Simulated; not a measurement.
# H8Cl2N4Zn, a composed functional: a self-consistent calculation at fixed positions

Program: an electronic-structure code (development build), plane waves with its own PAW datasets. The cell matches entry 2310379 of the Crystallography Open Database, at 0.971 times its volume per atom.

## Input

Lengths are in Å, energies in eV and positions fractional. Keys for the starting density, mixing and convergence are left out.

```yaml
crystal:
  lattice:
    - [4.451503, 3.92168, 0.0]
    - [4.451503, -3.92168, 0.0]
    - [1.09508, 0.0, -3.940714]
  atoms:
    - { symbol: H, position: [0.325, 0.999, 0.464] }
    - { symbol: H, position: [0.001, 0.675, 0.536] }
    - { symbol: H, position: [0.675, 0.001, 0.536] }
    - { symbol: H, position: [0.999, 0.325, 0.464] }
    - { symbol: Cl, position: [0.2868, 0.2868, 0.0] }
    - { symbol: Cl, position: [0.7132, 0.7132, 0.0] }
    - { symbol: "N", position: [0.239, 0.855, 0.619] }
    - { symbol: "N", position: [0.145, 0.761, 0.381] }
    - { symbol: "N", position: [0.761, 0.145, 0.381] }
    - { symbol: "N", position: [0.855, 0.239, 0.619] }
    - { symbol: H, position: [0.384, 0.734, 0.67] }
    - { symbol: H, position: [0.266, 0.616, 0.33] }
    - { symbol: H, position: [0.616, 0.266, 0.33] }
    - { symbol: H, position: [0.734, 0.384, 0.67] }
    - { symbol: Zn, position: [0.0, 0.0, 0.0] }
kpoints:
  mp_grid: { grid: [3, 3, 5], shift: [0.5, 0.5, 0.0] }
magnetization:
  spin_polarized: false
scf:
  occupations: { method: gaussian, width: 0.0306 }
  lower_state_search: "off"
hamiltonian:
  pseudopotentials: { kind: paw }
  xc: { exchange: r2scan, correlation: pbesol }
total_charge: 2
basis:
  ecutwfc: 500
```

## Result

- Free energy: -7185.5055 eV per cell, -479.0337 eV per atom (its zero depends on the PAW datasets)
- Energy extrapolated to zero smearing: -7185.5044 eV per cell
- Valence electrons: 52
- k-points at the start of the run: 16
- Spin: not polarised

Electrons near each atom are the smooth valence density's integral over a sphere (radii in Å: H 0.66, Cl 1.28, N 1.02, Zn 1.40). The spheres may overlap, only waves up to 11 Å⁻¹ are summed, and the values aren't ionic charges.

| Atom | Electrons |
|---|---|
| H 1 | 0.84 |
| H 2 | 0.84 |
| H 3 | 0.84 |
| H 4 | 0.84 |
| Cl 5 | 6.01 |
| Cl 6 | 6.01 |
| N 7 | 5.32 |
| N 8 | 5.32 |
| N 9 | 5.32 |
| N 10 | 5.32 |
| H 11 | 0.84 |
| H 12 | 0.84 |
| H 13 | 0.84 |
| H 14 | 0.84 |
| Zn 15 | 11.23 |

Long-wave Fourier components of the smooth valence density, as its integral over the cell times exp(-iG·r), in electrons:

| h k l | d, Å | Re | Im |
|---|---|---|---|
| 0 1 0 | 5.788 | 13.5 | 0.00 |
| 1 0 0 | 5.788 | 13.5 | 0.00 |
| 1 1 0 | 4.289 | 15.0 | 0.00 |
| 0 0 1 | 3.941 | 3.58 | 0.00 |
| 1 -1 0 | 3.922 | 4.23 | 0.00 |
| 0 1 1 | 3.571 | 3.72 | 0.00 |
| 1 0 1 | 3.571 | 3.72 | 0.00 |
| 1 1 1 | 3.389 | -0.41 | 0.00 |
| 0 1 -1 | 3.014 | 2.87 | 0.00 |
| 1 0 -1 | 3.014 | 2.87 | 0.00 |
| 0 2 0 | 2.894 | -6.20 | 0.00 |
| 2 0 0 | 2.894 | -6.20 | 0.00 |
| 1 -1 1 | 2.780 | 22.3 | 0.00 |
| 1 -1 -1 | 2.780 | 22.3 | 0.00 |

This state isn't known to be the ground state.
